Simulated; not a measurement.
# Au7In4Rb2, PBE: a self-consistent calculation at fixed positions

Program: an electronic-structure code (development build), plane waves with its own PAW datasets. The cell is a crystal's, with a point defect. It was generated, and needn't be a real material.

## Input

Lengths are in Å, energies in eV and positions fractional. Keys for the starting density, mixing and convergence are left out.

```yaml
crystal:
  lattice:
    - [-4.671947, 4.582088, 4.185023]
    - [4.699404, -4.509654, 4.136995]
    - [4.506899, 4.344606, -4.107676]
  atoms:
    - { symbol: Au, position: [0.990819, 0.479416, 0.799295] }
    - { symbol: Au, position: [0.469569, 0.663527, 0.504463] }
    - { symbol: Au, position: [0.66734, 0.173255, 0.17474] }
    - { symbol: Au, position: [0.515958, 0.312747, 0.491609] }
    - { symbol: Au, position: [0.003614, 0.50687, 0.19379] }
    - { symbol: Au, position: [0.817696, 0.024484, 0.505348] }
    - { symbol: Au, position: [0.318286, 0.813971, 0.811047] }
    - { symbol: In, position: [0.640861, 0.142971, 0.783813] }
    - { symbol: In, position: [0.116273, 0.361775, 0.486413] }
    - { symbol: In, position: [0.367931, 0.854239, 0.221042] }
    - { symbol: In, position: [0.845914, 0.64404, 0.49775] }
    - { symbol: Rb, position: [0.25764, 0.236252, 0.99494] }
    - { symbol: Rb, position: [0.744862, 0.743193, 0.997397] }
kpoints:
  mp_grid: { grid: [3, 3, 3], shift: [0.5, 0.5, 0.5] }
magnetization:
  spin_polarized: false
scf:
  occupations: { method: fermi_dirac }
  lower_state_search: "off"
hamiltonian:
  pseudopotentials: { kind: paw }
  xc: pbe
basis:
  ecutwfc: 420
```

## Result

- Free energy: -120974.0716 eV per cell, -9305.6978 eV per atom (its zero depends on the PAW datasets)
- Energy extrapolated to zero smearing: -120973.9859 eV per cell
- Valence electrons: 203
- k-points at the start of the run: 14
- Spin: not polarised

Electrons near each atom are the smooth valence density's integral over a sphere (radii in Å: Au 1.40, In 1.40, Rb 1.40). The spheres may overlap, only waves up to 11 Å⁻¹ are summed, and the values aren't ionic charges.

| Atom | Electrons |
|---|---|
| Au 1 | 17.85 |
| Au 2 | 17.82 |
| Au 3 | 17.89 |
| Au 4 | 17.79 |
| Au 5 | 17.85 |
| Au 6 | 17.80 |
| Au 7 | 17.86 |
| In 8 | 11.44 |
| In 9 | 11.50 |
| In 10 | 11.43 |
| In 11 | 11.38 |
| Rb 12 | 7.48 |
| Rb 13 | 7.47 |

Long-wave Fourier components of the smooth valence density, as its integral over the cell times exp(-iG·r), in electrons:

| h k l | d, Å | Re | Im |
|---|---|---|---|
| 1 -1 0 | 6.525 | -57.0 | 17.0 |
| 0 0 1 | 6.291 | -29.3 | 0.19 |
| 0 1 0 | 6.193 | -17.7 | -4.19 |
| 1 0 -1 | 6.150 | 4.12 | -15.6 |
| 1 0 0 | 6.139 | -8.57 | 15.8 |
| 0 1 -1 | 6.032 | 19.9 | 1.26 |
| 1 -1 -1 | 4.601 | -29.3 | -15.1 |
| 1 -1 1 | 4.461 | -33.4 | -15.8 |
| 1 1 -1 | 4.160 | -25.8 | -15.0 |
| 2 -1 -1 | 3.717 | 6.86 | -10.6 |
| 1 -2 0 | 3.712 | 12.5 | 8.12 |
| 2 -1 0 | 3.677 | -3.82 | 12.7 |
| 0 1 1 | 3.647 | 0.31 | 1.86 |
| 1 -2 1 | 3.639 | -7.88 | -10.3 |

This state isn't known to be the ground state.
